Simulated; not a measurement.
# CdI2, r2SCAN: a self-consistent calculation at fixed positions

Program: an electronic-structure code (development build), plane waves with its own PAW datasets. The cell is a known structure type with other elements put in, at an estimated volume. It was generated, and needn't be a real material.

## Input

Lengths are in Å, energies in eV and positions fractional. Keys for the starting density, mixing and convergence are left out.

```yaml
crystal:
  lattice:
    - [0.0, 3.654174, 3.654174]
    - [3.654174, 0.0, 3.654174]
    - [3.654174, 3.654174, 0.0]
  atoms:
    - { symbol: Cd, position: [0.0, 0.0, 0.0] }
    - { symbol: I, position: [0.25, 0.25, 0.25] }
    - { symbol: I, position: [0.75, 0.75, 0.75] }
kpoints:
  mp_grid: { grid: [4, 4, 4], shift: [0.0, 0.0, 0.0] }
magnetization:
  spin_polarized: false
scf:
  occupations: { method: fermi_dirac }
  lower_state_search: "off"
hamiltonian:
  pseudopotentials: { kind: paw }
  xc: r2scan
basis:
  ecutwfc: 500
```

## Result

- Free energy: -23324.9300 eV per cell, -7774.9767 eV per atom (its zero depends on the PAW datasets)
- Energy extrapolated to zero smearing: -23324.9236 eV per cell
- Valence electrons: 54
- k-points at the start of the run: 8
- Spin: not polarised

Electrons near each atom are the smooth valence density's integral over a sphere (radii in Å: Cd 1.40, I 1.40). The spheres may overlap, only waves up to 11 Å⁻¹ are summed, and the values aren't ionic charges.

| Atom | Electrons |
|---|---|
| Cd 1 | 18.41 |
| I 2 | 15.16 |
| I 3 | 15.16 |

Long-wave Fourier components of the smooth valence density, as the integral over the cell of the density times exp(-iG·r), in electrons:

| h k l | d, Å | Re | Im |
|---|---|---|---|
| 0 1 0 | 4.220 | 15.9 | 0.00 |
| 1 0 0 | 4.220 | 15.9 | 0.00 |
| 0 0 1 | 4.220 | 15.9 | 0.00 |
| 1 1 1 | 4.220 | 15.9 | 0.00 |
| 1 1 0 | 3.654 | -8.58 | 0.00 |
| 0 1 1 | 3.654 | -8.58 | 0.00 |
| 1 0 1 | 3.654 | -8.58 | 0.00 |
| 1 -1 0 | 2.584 | 29.6 | 0.00 |
| 1 2 1 | 2.584 | 29.6 | 0.00 |
| 2 1 1 | 2.584 | 29.6 | 0.00 |
| 0 1 -1 | 2.584 | 29.6 | 0.00 |
| 1 0 -1 | 2.584 | 29.6 | 0.00 |
| 1 1 2 | 2.584 | 29.6 | 0.00 |
| 0 2 1 | 2.204 | 10.3 | 0.00 |

This state isn't known to be the ground state.
